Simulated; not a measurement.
# As8H2, PBE: a self-consistent calculation at fixed positions

Program: an electronic-structure code (development build), plane waves with its own PAW datasets. The cell is a known structure type with other elements put in, at an estimated volume. It was generated, and needn't be a real material.

## Input

Lengths are in Å, energies in eV and positions fractional. Keys for the starting density, mixing and convergence are left out.

```yaml
crystal:
  lattice:
    - [0.0, 6.208258, 0.0]
    - [5.451355, -3.104129, 0.0]
    - [-0.503103, 3.104129, -5.587084]
  atoms:
    - { symbol: As, position: [0.1871, 0.2105, 0.8363] }
    - { symbol: As, position: [0.8129, 0.7895, 0.1637] }
    - { symbol: As, position: [0.2871, 0.7597, 0.1855] }
    - { symbol: As, position: [0.7129, 0.2403, 0.8145] }
    - { symbol: As, position: [0.2792, 0.7443, 0.6983] }
    - { symbol: As, position: [0.2332, 0.2557, 0.3017] }
    - { symbol: As, position: [0.7208, 0.2557, 0.3017] }
    - { symbol: As, position: [0.7668, 0.7443, 0.6983] }
    - { symbol: H, position: [0.27974, 0.0, 0.0] }
    - { symbol: H, position: [0.72026, 0.0, 0.0] }
kpoints:
  mp_grid: { grid: [4, 4, 3], shift: [0.5, 0.5, 0.5] }
magnetization:
  spin_polarized: false
scf:
  occupations: { method: cold, width: 0.2801 }
  lower_state_search: "off"
hamiltonian:
  pseudopotentials: { kind: paw }
  xc: pbe
basis:
  ecutwfc: 420
```

## Result

- Free energy: -38873.2803 eV per cell, -3887.3280 eV per atom (its zero depends on the PAW datasets)
- Energy extrapolated to zero smearing: -38873.2781 eV per cell
- Valence electrons: 122
- k-points at the start of the run: 24
- Spin: not polarised

Electrons near each atom are the smooth valence density's integral over a sphere (radii in Å: As 1.40, H 0.66). The spheres may overlap, only waves up to 11 Å⁻¹ are summed, and the values aren't ionic charges.

| Atom | Electrons |
|---|---|
| As 1 | 13.61 |
| As 2 | 13.61 |
| As 3 | 13.62 |
| As 4 | 13.62 |
| As 5 | 13.63 |
| As 6 | 13.63 |
| As 7 | 13.63 |
| As 8 | 13.63 |
| H 9 | 0.55 |
| H 10 | 0.55 |

Long-wave Fourier components of the smooth valence density, as its integral over the cell times exp(-iG·r), in electrons:

| h k l | d, Å | Re | Im |
|---|---|---|---|
| 0 0 1 | 5.587 | 8.78 | 0.00 |
| 0 1 0 | 5.429 | 7.78 | 0.00 |
| 1 0 0 | 4.941 | 1.63 | 0.00 |
| 1 -1 1 | 4.941 | 1.63 | 0.00 |
| 1 0 1 | 4.772 | 0.14 | 0.00 |
| 1 -1 0 | 4.772 | 0.14 | 0.00 |
| 0 1 -1 | 4.081 | 9.03 | 0.00 |
| 0 1 1 | 3.730 | 1.93 | 0.00 |
| 1 0 -1 | 3.130 | 4.80 | 0.00 |
| 1 -1 2 | 3.130 | 4.81 | 0.00 |
| 2 -1 1 | 3.104 | -1.05 | 0.00 |
| 1 1 0 | 3.074 | 2.78 | 0.00 |
| 1 -2 1 | 3.074 | 2.78 | 0.00 |
| 1 0 2 | 3.002 | 2.93 | 0.00 |

This state isn't known to be the ground state.
